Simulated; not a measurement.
# H2Si2Sm, PBEsol: a self-consistent calculation at fixed positions

Program: an electronic-structure code (development build), plane waves with its own PAW datasets. The cell is a known structure type with other elements put in, then strained and with its atoms displaced. It was generated, and needn't be a real material.

## Input

Lengths are in Å, energies in eV and positions fractional. Keys for the starting density, mixing and convergence are left out.

```yaml
crystal:
  lattice:
    - [0.048366, 4.016814, -0.01132]
    - [4.007885, 0.048366, -0.129177]
    - [2.180875, 2.045977, -4.734228]
  atoms:
    - { symbol: H, position: [0.696241, 0.150904, 0.521319] }
    - { symbol: H, position: [0.255415, 0.663341, 0.50167] }
    - { symbol: Si, position: [0.368342, 0.37303, 0.19121] }
    - { symbol: Si, position: [0.604259, 0.642443, 0.750976] }
    - { symbol: Sm, position: [0.943909, 0.011629, 0.998882] }
kpoints:
  mp_grid: { grid: [5, 5, 4], shift: [0.0, 0.5, 0.0] }
magnetization:
  spin_polarized: true
scf:
  occupations: { method: fermi_dirac, width: 0.018 }
hamiltonian:
  pseudopotentials: { kind: paw }
  xc: pbesol
basis:
  ecutwfc: 420
```

## Result

- Free energy: -9417.5656 eV per cell, -1883.5131 eV per atom (its zero depends on the PAW datasets)
- Energy extrapolated to zero smearing: -9417.5591 eV per cell
- Valence electrons: 26
- k-points at the start of the run: 51
- Spin: collinear
- Total spin moment of the cell: about 5.6 μB

Electrons near each atom are the smooth valence density's integral over a sphere (radii in Å: H 0.66, Si 1.40, Sm 1.40). The spheres may overlap, only waves up to 11 Å⁻¹ are summed, and the values aren't ionic charges. The spin moments are the program's own, from other spheres that don't overlap.

| Atom | Electrons | Spin moment, μB |
|---|---|---|
| H 1 | 0.54 | -0.01 |
| H 2 | 0.50 | -0.02 |
| Si 3 | 3.50 | -0.02 |
| Si 4 | 3.51 | -0.01 |
| Sm 5 | 13.81 | 5.45 |

Long-wave Fourier components of the smooth valence density, as its integral over the cell times exp(-iG·r), in electrons:

| h k l | d, Å | Re | Im |
|---|---|---|---|
| 0 0 1 | 4.657 | 11.4 | 0.34 |
| 0 1 1 | 3.765 | 7.41 | -1.13 |
| 1 0 1 | 3.694 | 7.14 | 2.95 |
| 1 0 0 | 3.682 | 6.84 | 3.31 |
| 0 1 0 | 3.592 | 7.91 | -0.65 |
| 1 1 1 | 2.869 | 8.75 | 1.96 |
| 1 -1 0 | 2.801 | 7.90 | 4.05 |
| 0 1 2 | 2.533 | 7.41 | -0.36 |
| 1 1 2 | 2.498 | 8.19 | 2.86 |
| 1 0 2 | 2.462 | 6.78 | 2.66 |
| 1 0 -1 | 2.451 | 7.22 | 2.38 |
| 1 -1 -1 | 2.446 | 7.68 | 2.44 |
| 1 1 0 | 2.390 | 7.29 | 2.53 |
| 0 1 -1 | 2.379 | 6.96 | -0.63 |

This state isn't known to be the ground state. An open f shell has many self-consistent states, and a run often ends in a higher one.
